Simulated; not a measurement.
# Y2Hg4, r2SCAN: a self-consistent calculation at fixed positions

Program: an electronic-structure code (development build), plane waves with its own PAW datasets. The cell is disordered. It was generated, and needn't be a real material.

## Input

Lengths are in Å, energies in eV and positions fractional. Keys for the starting density, mixing and convergence are left out.

```yaml
crystal:
  lattice:
    - [5.547389, 0.031137, -0.940796]
    - [-0.646307, 5.084814, 0.549051]
    - [0.363161, -0.046889, 5.257648]
  atoms:
    - { symbol: "Y", position: [0.601098, 0.906802, 0.950773] }
    - { symbol: "Y", position: [0.188905, 0.653632, 0.466062] }
    - { symbol: Hg, position: [0.85495, 0.056716, 0.466135] }
    - { symbol: Hg, position: [0.874918, 0.453163, 0.898218] }
    - { symbol: Hg, position: [0.65774, 0.492954, 0.391671] }
    - { symbol: Hg, position: [0.328313, 0.359245, 0.005943] }
kpoints:
  mp_grid: { grid: [3, 4, 4], shift: [0.0, 0.0, 0.0] }
magnetization:
  spin_polarized: false
scf:
  occupations: { method: fermi_dirac }
  lower_state_search: "off"
hamiltonian:
  pseudopotentials: { kind: paw }
  xc: r2scan
basis:
  ecutwfc: 500
```

## Result

- Free energy: -63031.0074 eV per cell, -10505.1679 eV per atom (its zero depends on the PAW datasets)
- Energy extrapolated to zero smearing: -63030.9452 eV per cell
- Valence electrons: 102
- k-points at the start of the run: 26
- Spin: not polarised

Electrons near each atom are the smooth valence density's integral over a sphere (radii in Å: Y 1.40, Hg 1.40). The spheres may overlap, only waves up to 11 Å⁻¹ are summed, and the values aren't ionic charges.

| Atom | Electrons |
|---|---|
| Y 1 | 8.86 |
| Y 2 | 8.82 |
| Hg 3 | 18.77 |
| Hg 4 | 18.79 |
| Hg 5 | 18.88 |
| Hg 6 | 18.79 |

Long-wave Fourier components of the smooth valence density, as its integral over the cell times exp(-iG·r), in electrons:

| h k l | d, Å | Re | Im |
|---|---|---|---|
| 1 0 0 | 5.553 | 1.53 | 22.2 |
| 0 0 1 | 5.229 | 0.61 | -3.99 |
| 0 1 0 | 5.092 | -25.6 | -13.4 |
| 1 -1 0 | 4.019 | 4.95 | 5.14 |
| 1 0 -1 | 3.986 | -9.97 | -24.0 |
| 0 1 1 | 3.796 | -13.2 | -10.4 |
| 1 0 1 | 3.650 | -7.18 | -8.32 |
| 1 1 0 | 3.534 | 5.41 | 2.05 |
| 0 1 -1 | 3.516 | -14.1 | -11.1 |
| 1 -1 -1 | 3.396 | 0.03 | 10.2 |
| 1 -1 1 | 3.011 | -3.83 | -13.5 |
| 1 1 -1 | 2.932 | -35.2 | 12.2 |
| 1 1 1 | 2.924 | -29.7 | -11.9 |
| 2 0 0 | 2.776 | -15.9 | 14.2 |

This state isn't known to be the ground state.
